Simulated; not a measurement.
# La4Pt3Sb4, a composed functional: a self-consistent calculation at fixed positions

Program: an electronic-structure code (development build), plane waves with its own PAW datasets. The cell is a crystal's, with a point defect. It was generated, and needn't be a real material.

## Input

Lengths are in Å, energies in eV and positions fractional. Keys for the starting density, mixing and convergence are left out.

```yaml
crystal:
  lattice:
    - [7.623188, -0.018153, -0.021909]
    - [-0.011312, 4.690756, 0.030661]
    - [-0.023252, 0.05222, 8.148084]
  atoms:
    - { symbol: La, position: [0.979041, 0.27173, 0.699309] }
    - { symbol: La, position: [0.498674, 0.779023, 0.141535] }
    - { symbol: La, position: [0.542057, 0.287587, 0.776958] }
    - { symbol: La, position: [0.960507, 0.823509, 0.307747] }
    - { symbol: Pt, position: [0.18076, 0.733348, 0.952941] }
    - { symbol: Pt, position: [0.830173, 0.315702, 0.057046] }
    - { symbol: Pt, position: [0.654179, 0.806677, 0.56616] }
    - { symbol: Sb, position: [0.221404, 0.244903, 0.095566] }
    - { symbol: Sb, position: [0.310483, 0.803403, 0.582102] }
    - { symbol: Sb, position: [0.68975, 0.243015, 0.409629] }
    - { symbol: Sb, position: [0.821866, 0.759741, 0.929279] }
kpoints:
  mp_grid: { grid: [3, 4, 3], shift: [0.5, 0.5, 0.0] }
magnetization:
  spin_polarized: false
scf:
  occupations: { method: gaussian, width: 0.028 }
  lower_state_search: "off"
hamiltonian:
  pseudopotentials: { kind: paw }
  xc: { exchange: rpw86, correlation: pbe }
basis:
  ecutwfc: 420
```

## Result

- Free energy: -89178.4342 eV per cell, -8107.1304 eV per atom (its zero depends on the PAW datasets)
- Energy extrapolated to zero smearing: -89178.4330 eV per cell
- Valence electrons: 158
- k-points at the start of the run: 18
- Spin: not polarised

Electrons near each atom are the smooth valence density's integral over a sphere (radii in Å: La 1.40, Pt 1.40, Sb 1.40). The spheres may overlap, only waves up to 11 Å⁻¹ are summed, and the values aren't ionic charges.

| Atom | Electrons |
|---|---|
| La 1 | 8.22 |
| La 2 | 8.30 |
| La 3 | 8.29 |
| La 4 | 8.26 |
| Pt 5 | 17.08 |
| Pt 6 | 17.19 |
| Pt 7 | 17.18 |
| Sb 8 | 13.31 |
| Sb 9 | 13.18 |
| Sb 10 | 13.42 |
| Sb 11 | 13.58 |

Long-wave Fourier components of the smooth valence density, as its integral over the cell times exp(-iG·r), in electrons:

| h k l | d, Å | Re | Im |
|---|---|---|---|
| 0 0 1 | 8.148 | 17.8 | 5.39 |
| 1 0 0 | 7.623 | 3.80 | 17.7 |
| 1 0 -1 | 5.582 | 22.0 | -8.71 |
| 1 0 1 | 5.551 | 27.3 | -16.8 |
| 0 1 0 | 4.690 | 5.03 | 13.5 |
| 0 1 1 | 4.088 | -28.1 | -7.09 |
| 0 0 2 | 4.074 | 35.5 | -16.1 |
| 0 1 -1 | 4.042 | 0.73 | -6.04 |
| 1 -1 0 | 4.003 | -17.7 | 3.28 |
| 1 1 0 | 3.986 | 7.78 | -7.35 |
| 2 0 0 | 3.812 | -31.3 | -5.02 |
| 1 -1 -1 | 3.613 | 4.03 | -8.38 |
| 1 0 -2 | 3.601 | 14.9 | -5.33 |
| 1 1 1 | 3.592 | -3.33 | 0.20 |

This state isn't known to be the ground state.
